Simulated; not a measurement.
# Ge2Ba2Ga2H2, r2SCAN with spin-orbit coupling: a self-consistent calculation at fixed positions

Program: an electronic-structure code (development build), plane waves with its own PAW datasets. The cell is strained, with displaced atoms. It was generated, and needn't be a real material.

## Input

Lengths are in Å, energies in eV and positions fractional. Keys for the starting density, mixing and convergence are left out.

```yaml
crystal:
  lattice:
    - [2.327534, 3.808839, -5.244638]
    - [-2.096953, 3.711685, 0.02602]
    - [2.197029, 3.805436, 5.187676]
  atoms:
    - { symbol: Ge, position: [0.447225, 0.311519, 0.900001] }
    - { symbol: Ge, position: [0.926378, 0.342098, 0.379042] }
    - { symbol: Ba, position: [0.998277, 0.020668, 0.007595] }
    - { symbol: Ba, position: [0.498969, 0.994934, 0.470762] }
    - { symbol: Ga, position: [0.072787, 0.669665, 0.611453] }
    - { symbol: Ga, position: [0.550684, 0.665123, 0.116232] }
    - { symbol: H, position: [0.415274, 0.65293, 0.264383] }
    - { symbol: H, position: [0.890695, 0.650057, 0.769537] }
kpoints:
  mp_grid: { grid: [3, 5, 3], shift: [0.5, 0.5, 0.0] }
magnetization:
  noncollinear: true
  spin_orbit: true
scf:
  occupations: { method: fermi_dirac, width: 0.0219 }
hamiltonian:
  pseudopotentials: { kind: paw_fr }
  xc: r2scan
basis:
  ecutwfc: 500
```

## Result

- Free energy: -28114.1953 eV per cell, -3514.2744 eV per atom (its zero depends on the PAW datasets)
- Energy extrapolated to zero smearing: -28114.1953 eV per cell
- Valence electrons: 76
- k-points at the start of the run: 23
- Spin: spinor wavefunctions, with every site's spin moment under 0.01 μB

Electrons near each atom are the smooth valence density's integral over a sphere (radii in Å: Ge 1.40, Ba 1.40, Ga 1.40, H 0.66). The spheres may overlap, only waves up to 11 Å⁻¹ are summed, and the values aren't ionic charges.

| Atom | Electrons |
|---|---|
| Ge 1 | 13.00 |
| Ge 2 | 13.00 |
| Ba 3 | 7.37 |
| Ba 4 | 7.41 |
| Ga 5 | 12.07 |
| Ga 6 | 12.42 |
| H 7 | 0.78 |
| H 8 | 0.68 |

Long-wave Fourier components of the smooth valence density, as its integral over the cell times exp(-iG·r), in electrons:

| h k l | d, Å | Re | Im |
|---|---|---|---|
| 1 0 0 | 6.252 | -1.30 | 0.21 |
| 0 0 1 | 6.122 | 0.99 | -3.23 |
| 1 0 -1 | 5.215 | -30.3 | -2.20 |
| 0 1 1 | 3.963 | 0.69 | -1.84 |
| 1 1 0 | 3.928 | 0.92 | -0.66 |
| 1 0 1 | 3.842 | -10.4 | 0.93 |
| 1 1 1 | 3.757 | -15.0 | -0.10 |
| 0 1 0 | 3.698 | -11.7 | -0.88 |
| 2 0 -1 | 3.194 | 0.42 | 2.80 |
| 1 0 -2 | 3.142 | 0.84 | -0.09 |
| 2 0 0 | 3.126 | 34.9 | 2.68 |
| 0 0 2 | 3.061 | 11.4 | 2.24 |
| 0 1 2 | 3.048 | 37.2 | -1.60 |
| 2 1 0 | 3.048 | 16.1 | -1.75 |

This state isn't known to be the ground state.
